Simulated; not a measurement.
# Ni4Na8O8, PBE: a self-consistent calculation at fixed positions

Program: an electronic-structure code (development build), plane waves with its own PAW datasets. The cell matches entry 1528248 of the Crystallography Open Database, at 0.979 times its volume per atom.

## Input

Lengths are in Å, energies in eV and positions fractional. Keys for the starting density, mixing and convergence are left out.

```yaml
crystal:
  lattice:
    - [2.80001094, 0.0, 0.0]
    - [1.40000547, -5.03406222, -8.22130871]
    - [1.40000547, 5.03406222, -8.22130871]
  atoms:
    - { symbol: Ni, position: [0.0, 0.8781, 0.1219] }
    - { symbol: Ni, position: [0.5, 0.3781, 0.6219] }
    - { symbol: Ni, position: [0.25, 0.8719, 0.6281] }
    - { symbol: Ni, position: [0.75, 0.3719, 0.1281] }
    - { symbol: Na, position: [0.4237, 0.1819, 0.9707] }
    - { symbol: Na, position: [0.9237, 0.6819, 0.4707] }
    - { symbol: Na, position: [0.1737, 0.2207, 0.4319] }
    - { symbol: Na, position: [0.6737, 0.7207, 0.9319] }
    - { symbol: Na, position: [0.3347, 0.5174, 0.8132] }
    - { symbol: Na, position: [0.8347, 0.0174, 0.3132] }
    - { symbol: Na, position: [0.0847, 0.0632, 0.7674] }
    - { symbol: Na, position: [0.5847, 0.5632, 0.2674] }
    - { symbol: O, position: [0.29505, 0.22505, 0.18485] }
    - { symbol: O, position: [0.79505, 0.72505, 0.68485] }
    - { symbol: O, position: [0.04505, 0.43485, 0.47505] }
    - { symbol: O, position: [0.54505, 0.93485, 0.97505] }
    - { symbol: O, position: [0.2039, 0.5166, 0.0756] }
    - { symbol: O, position: [0.7039, 0.0166, 0.5756] }
    - { symbol: O, position: [0.4539, 0.8256, 0.2666] }
    - { symbol: O, position: [0.9539, 0.3256, 0.7666] }
kpoints:
  mp_grid: { grid: [6, 2, 2], shift: [0.5, 0.0, 0.0] }
magnetization:
  spin_polarized: true
scf:
  occupations: { method: fermi_dirac }
hamiltonian:
  pseudopotentials: { kind: paw }
  xc: pbe
total_charge: 2
basis:
  ecutwfc: 420
```

## Result

- Free energy: -39809.7309 eV per cell, -1990.4865 eV per atom (its zero depends on the PAW datasets)
- Energy extrapolated to zero smearing: -39809.6158 eV per cell
- Valence electrons: 190
- k-points at the start of the run: 9
- Spin: collinear
- Total spin moment of the cell: about 1.9 μB

Electrons near each atom are the smooth valence density's integral over a sphere (radii in Å: Ni 1.38, Na 1.40, O 0.95). The spheres may overlap, only waves up to 11 Å⁻¹ are summed, and the values aren't ionic charges. The spin moments are the program's own, from other spheres that don't overlap.

| Atom | Electrons | Spin moment, μB |
|---|---|---|
| Ni 1 | 18.41 | 0.33 |
| Ni 2 | 18.41 | 0.33 |
| Ni 3 | 18.41 | 0.33 |
| Ni 4 | 18.41 | 0.33 |
| Na 5 | 8.47 | 0.00 |
| Na 6 | 8.47 | 0.00 |
| Na 7 | 8.47 | 0.00 |
| Na 8 | 8.47 | 0.00 |
| Na 9 | 8.42 | 0.00 |
| Na 10 | 8.42 | 0.00 |
| Na 11 | 8.42 | 0.00 |
| Na 12 | 8.42 | 0.00 |
| O 13 | 5.64 | 0.06 |
| O 14 | 5.64 | 0.06 |
| O 15 | 5.64 | 0.06 |
| O 16 | 5.64 | 0.06 |
| O 17 | 5.63 | 0.06 |
| O 18 | 5.63 | 0.06 |
| O 19 | 5.63 | 0.06 |
| O 20 | 5.63 | 0.06 |

Long-wave Fourier components of the smooth valence density, as its integral over the cell times exp(-iG·r), in electrons:

| h k l | d, Å | Re | Im |
|---|---|---|---|
| 0 1 -1 | 5.034 | 1.99 | 0.00 |
| 0 0 2 | 4.293 | -2.73 | -41.4 |
| 0 2 0 | 4.293 | 2.73 | 41.4 |
| 0 2 2 | 4.111 | 52.0 | -2.96 |
| 0 1 3 | 3.184 | 4.72 | 19.5 |
| 0 3 1 | 3.184 | 4.72 | 19.5 |
| 1 0 1 | 2.698 | 12.4 | 0.00 |
| 1 1 0 | 2.698 | 12.4 | 0.00 |
| 1 0 -1 | 2.563 | -22.4 | 18.9 |
| 1 1 2 | 2.563 | -22.4 | -18.9 |
| 1 2 1 | 2.563 | 22.4 | 18.9 |
| 1 -1 0 | 2.563 | 22.4 | -18.9 |
| 0 2 -2 | 2.517 | -66.1 | 0.00 |
| 0 2 4 | 2.407 | 5.71 | -91.4 |

This state isn't known to be the ground state.
